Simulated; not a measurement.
# KMgF3, r2SCAN0: a self-consistent calculation at fixed positions

Program: an electronic-structure code (development build), plane waves with its own PAW datasets. The cell is strained, with displaced atoms. It was generated, and needn't be a real material.

## Input

Lengths are in Å, energies in eV and positions fractional. Keys for the starting density, mixing and convergence are left out.

```yaml
crystal:
  lattice:
    - [4.183304, -0.060633, 0.087888]
    - [-0.060633, 3.689051, 0.030124]
    - [0.087888, 0.030124, 3.955225]
  atoms:
    - { symbol: K, position: [0.497855, 0.462919, 0.50995] }
    - { symbol: Mg, position: [0.02351, 0.031174, 0.984138] }
    - { symbol: F, position: [0.531794, 0.017582, 0.028847] }
    - { symbol: F, position: [0.983058, 0.498089, 0.012676] }
    - { symbol: F, position: [0.070732, 0.01934, 0.528952] }
kpoints:
  mp_grid: { grid: [3, 3, 3], shift: [0, 0, 0] }
magnetization:
  spin_polarized: false
scf:
  occupations: { method: fermi_dirac }
hamiltonian:
  pseudopotentials: { kind: paw }
  xc: r2scan0
basis:
  ecutwfc: 500
```

## Result

The hybrid ran on the mesh above. Its free energy and density were then corrected to a 4×5×5 mesh, by adding the change that an r2SCAN run showed between the two meshes.

- Free energy: -5905.1019 eV per cell, -1181.0204 eV per atom (its zero depends on the PAW datasets)
- Valence electrons: 40
- k-points at the start of the run: 14
- Spin: not polarised

Electrons near each atom are the smooth valence density's integral over a sphere (radii in Å: K 1.40, Mg 1.40, F 0.96). The spheres may overlap, only waves up to 11 Å⁻¹ are summed, and the values aren't ionic charges.

| Atom | Electrons |
|---|---|
| K 1 | 7.90 |
| Mg 2 | 10.51 |
| F 3 | 6.79 |
| F 4 | 6.86 |
| F 5 | 6.84 |

Long-wave Fourier components of the smooth valence density, as its integral over the cell times exp(-iG·r), in electrons:

| h k l | d, Å | Re | Im |
|---|---|---|---|
| 1 0 0 | 4.179 | 7.26 | -2.05 |
| 0 0 1 | 3.952 | 7.80 | 0.70 |
| 0 1 0 | 3.687 | 7.71 | -4.36 |
| 1 0 1 | 2.936 | 7.90 | 4.90 |
| 1 0 -1 | 2.811 | 6.13 | 1.15 |
| 1 -1 0 | 2.809 | 5.89 | -2.43 |
| 1 1 0 | 2.723 | 5.05 | -3.04 |
| 0 1 1 | 2.719 | 6.04 | 0.55 |
| 0 1 -1 | 2.674 | 5.55 | -1.12 |
| 1 -1 1 | 2.308 | -10.6 | 5.45 |
| 1 1 1 | 2.286 | -9.64 | 2.98 |
| 1 -1 -1 | 2.272 | -11.1 | -0.33 |
| 1 1 -1 | 2.201 | -10.7 | -2.34 |
| 2 0 0 | 2.089 | 19.7 | -5.72 |

This state isn't known to be the ground state.
